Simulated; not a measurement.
# CsCrAs2S6Se, r2SCAN: a self-consistent calculation at fixed positions

Program: an electronic-structure code (development build), plane waves with its own PAW datasets. The cell is a crystal's, with a point defect. It was generated, and needn't be a real material.

## Input

Lengths are in Å, energies in eV and positions fractional. Keys for the starting density, mixing and convergence are left out.

```yaml
crystal:
  lattice:
    - [4.402453, 4.827196, 0.022178]
    - [4.477906, -4.895066, -0.044877]
    - [0.93762, -0.054034, -6.835666]
  atoms:
    - { symbol: Cs, position: [0.88582, 0.080235, 0.028858] }
    - { symbol: Cr, position: [0.503618, 0.528176, 0.469362] }
    - { symbol: As, position: [0.962399, 0.685661, 0.555016] }
    - { symbol: As, position: [0.358781, 0.066601, 0.399407] }
    - { symbol: S, position: [0.663673, 0.619729, 0.82625] }
    - { symbol: Se, position: [0.331209, 0.31175, 0.19309] }
    - { symbol: S, position: [0.848123, 0.515139, 0.292544] }
    - { symbol: S, position: [0.414544, 0.18271, 0.652462] }
    - { symbol: S, position: [0.188276, 0.50614, 0.764921] }
    - { symbol: S, position: [0.45192, 0.847639, 0.309249] }
    - { symbol: S, position: [0.978243, 0.008503, 0.469142] }
kpoints:
  mp_grid: { grid: [3, 3, 3], shift: [0.0, 0.0, 0.0] }
magnetization:
  spin_polarized: false
scf:
  occupations: { method: gaussian, width: 0.0137 }
  lower_state_search: "off"
hamiltonian:
  pseudopotentials: { kind: paw }
  xc: r2scan
total_charge: 1
basis:
  ecutwfc: 500
```

## Result

- Free energy: -29713.1058 eV per cell, -2701.1914 eV per atom (its zero depends on the PAW datasets)
- Energy extrapolated to zero smearing: -29713.1052 eV per cell
- Valence electrons: 104
- k-points at the start of the run: 14
- Spin: not polarised

Electrons near each atom are the smooth valence density's integral over a sphere (radii in Å: Cs 1.40, Cr 1.40, As 1.40, S 1.32, Se 1.40). The spheres may overlap, only waves up to 11 Å⁻¹ are summed, and the values aren't ionic charges.

| Atom | Electrons |
|---|---|
| Cs 1 | 6.68 |
| Cr 2 | 12.93 |
| As 3 | 14.01 |
| As 4 | 15.52 |
| S 5 | 4.96 |
| Se 6 | 15.22 |
| S 7 | 5.11 |
| S 8 | 5.42 |
| S 9 | 5.01 |
| S 10 | 6.10 |
| S 11 | 5.34 |

Long-wave Fourier components of the smooth valence density, as its integral over the cell times exp(-iG·r), in electrons:

| h k l | d, Å | Re | Im |
|---|---|---|---|
| 0 0 1 | 6.833 | -32.3 | -17.6 |
| 0 1 0 | 6.565 | -8.56 | -4.33 |
| 1 0 0 | 6.479 | -11.8 | -14.7 |
| 0 1 1 | 5.025 | -11.9 | -20.4 |
| 1 0 1 | 4.935 | -6.04 | 19.6 |
| 1 -1 0 | 4.860 | 23.1 | -20.6 |
| 1 0 -1 | 4.498 | 18.0 | -7.78 |
| 0 1 -1 | 4.489 | 17.1 | -6.12 |
| 1 1 0 | 4.397 | -15.4 | 8.81 |
| 1 -1 -1 | 3.986 | 2.34 | 30.2 |
| 1 1 1 | 3.955 | -0.18 | 7.72 |
| 1 -1 1 | 3.935 | -4.62 | 15.7 |
| 1 1 -1 | 3.485 | 8.24 | -5.33 |
| 0 0 2 | 3.416 | 7.18 | 3.24 |

This state isn't known to be the ground state.
